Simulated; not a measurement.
# Au2I6Cs2, PBE: a self-consistent calculation at fixed positions

Program: an electronic-structure code (development build), plane waves with its own PAW datasets. The cell is strained, with displaced atoms. It was generated, and needn't be a real material.

## Input

Lengths are in Å, energies in eV and positions fractional. Keys for the starting density, mixing and convergence are left out.

```yaml
crystal:
  lattice:
    - [0.182949, 8.252453, -0.056205]
    - [7.986654, 0.182949, -0.050918]
    - [4.121964, 4.258722, -6.111327]
  atoms:
    - { symbol: Au, position: [0.989841, 0.032286, 0.989735] }
    - { symbol: Au, position: [0.497109, 0.516877, 0.987128] }
    - { symbol: I, position: [0.223766, 0.213961, 0.984887] }
    - { symbol: I, position: [0.230966, 0.778942, 0.993005] }
    - { symbol: I, position: [0.747565, 0.798265, 0.997858] }
    - { symbol: I, position: [0.787312, 0.286075, 0.982876] }
    - { symbol: I, position: [0.705199, 0.70415, 0.57277] }
    - { symbol: I, position: [0.311327, 0.306086, 0.419217] }
    - { symbol: Cs, position: [0.765099, 0.271577, 0.487053] }
    - { symbol: Cs, position: [0.263286, 0.739371, 0.508026] }
kpoints:
  mp_grid: { grid: [3, 3, 3], shift: [0.5, 0.0, 0.0] }
magnetization:
  spin_polarized: false
scf:
  occupations: { method: fermi_dirac }
  lower_state_search: "off"
hamiltonian:
  pseudopotentials: { kind: paw }
  xc: pbe
basis:
  ecutwfc: 420
```

## Result

- Free energy: -82724.0416 eV per cell, -8272.4042 eV per atom (its zero depends on the PAW datasets)
- Energy extrapolated to zero smearing: -82724.0299 eV per cell
- Valence electrons: 158
- k-points at the start of the run: 14
- Spin: not polarised

Electrons near each atom are the smooth valence density's integral over a sphere (radii in Å: Au 1.40, I 1.40, Cs 1.40). The spheres may overlap, only waves up to 11 Å⁻¹ are summed, and the values aren't ionic charges.

| Atom | Electrons |
|---|---|
| Au 1 | 17.99 |
| Au 2 | 17.88 |
| I 3 | 15.20 |
| I 4 | 15.08 |
| I 5 | 15.09 |
| I 6 | 15.14 |
| I 7 | 15.16 |
| I 8 | 15.12 |
| Cs 9 | 6.67 |
| Cs 10 | 6.68 |

Long-wave Fourier components of the smooth valence density, as the integral over the cell of the density times exp(-iG·r), in electrons:

| h k l | d, Å | Re | Im |
|---|---|---|---|
| 1 0 1 | 6.859 | 4.11 | 1.17 |
| 1 0 0 | 6.775 | -2.32 | 1.18 |
| 0 1 1 | 6.701 | 4.79 | -1.74 |
| 0 1 0 | 6.628 | -3.96 | -1.40 |
| 0 0 1 | 6.057 | 52.7 | 5.38 |
| 1 1 1 | 5.868 | 50.2 | -9.80 |
| 1 -1 0 | 5.610 | 48.1 | 5.91 |
| 1 1 2 | 4.253 | 16.7 | -5.67 |
| 1 1 0 | 4.176 | 18.4 | -10.4 |
| 2 0 1 | 4.123 | 14.6 | -3.87 |
| 1 -1 1 | 4.117 | 14.7 | 6.14 |
| 1 -1 -1 | 4.115 | 15.6 | 3.92 |
| 0 2 1 | 3.990 | 16.7 | 0.55 |
| 1 0 2 | 3.646 | 19.0 | 1.14 |

This state isn't known to be the ground state.
